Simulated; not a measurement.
# Os5Sc, a composed functional: a self-consistent calculation at fixed positions

Program: an electronic-structure code (development build), plane waves with its own PAW datasets. The cell is a known structure type with other elements put in, then strained and with its atoms displaced. It was generated, and needn't be a real material.

## Input

Lengths are in Å, energies in eV and positions fractional. Keys for the starting density, mixing and convergence are left out.

```yaml
crystal:
  lattice:
    - [5.265649, 0.133126, -0.079527]
    - [-2.517534, 4.36795, -0.105008]
    - [-0.063657, -0.133809, 4.098206]
  atoms:
    - { symbol: Os, position: [0.491653, 0.014265, 0.480905] }
    - { symbol: Os, position: [0.496513, 0.503676, 0.486348] }
    - { symbol: Os, position: [0.003997, 0.511288, 0.503222] }
    - { symbol: Os, position: [0.344115, 0.669457, 0.99815] }
    - { symbol: Os, position: [0.675156, 0.321745, 0.010383] }
    - { symbol: Sc, position: [0.011, 0.009655, 0.988679] }
kpoints:
  mp_grid: { grid: [4, 4, 5], shift: [0.0, 0.0, 0.0] }
magnetization:
  spin_polarized: false
scf:
  occupations: { method: fermi_dirac }
  lower_state_search: "off"
hamiltonian:
  pseudopotentials: { kind: paw }
  xc: { exchange: r2scan, correlation: pbesol }
basis:
  ecutwfc: 500
```

## Result

- Free energy: -59193.6135 eV per cell, -9865.6022 eV per atom (its zero depends on the PAW datasets)
- Energy extrapolated to zero smearing: -59193.5033 eV per cell
- Valence electrons: 91
- k-points at the start of the run: 42
- Spin: not polarised

Electrons near each atom are the smooth valence density's integral over a sphere (radii in Å: Os 1.40, Sc 1.40). The spheres may overlap, only waves up to 11 Å⁻¹ are summed, and the values aren't ionic charges.

| Atom | Electrons |
|---|---|
| Os 1 | 15.52 |
| Os 2 | 15.45 |
| Os 3 | 15.31 |
| Os 4 | 15.38 |
| Os 5 | 15.37 |
| Sc 6 | 9.45 |

Long-wave Fourier components of the smooth valence density, as its integral over the cell times exp(-iG·r), in electrons:

| h k l | d, Å | Re | Im |
|---|---|---|---|
| 1 0 0 | 4.623 | -16.6 | -1.06 |
| 1 -1 0 | 4.425 | -16.8 | -0.66 |
| 0 1 0 | 4.423 | -15.2 | -0.76 |
| 0 0 1 | 4.090 | -3.70 | -2.23 |
| 1 0 -1 | 3.156 | 5.69 | -1.80 |
| 0 1 -1 | 3.104 | 7.97 | -0.84 |
| 1 -1 1 | 3.016 | 4.89 | 3.03 |
| 1 -1 -1 | 2.991 | 6.21 | 1.24 |
| 1 0 1 | 2.978 | 6.52 | 3.74 |
| 0 1 1 | 2.912 | 6.10 | -0.46 |
| 2 -1 0 | 2.629 | 12.9 | -1.95 |
| 1 1 0 | 2.628 | 13.3 | -0.16 |
| 1 -2 0 | 2.519 | 12.6 | -2.82 |
| 2 0 0 | 2.311 | 18.0 | 0.73 |

This state isn't known to be the ground state.
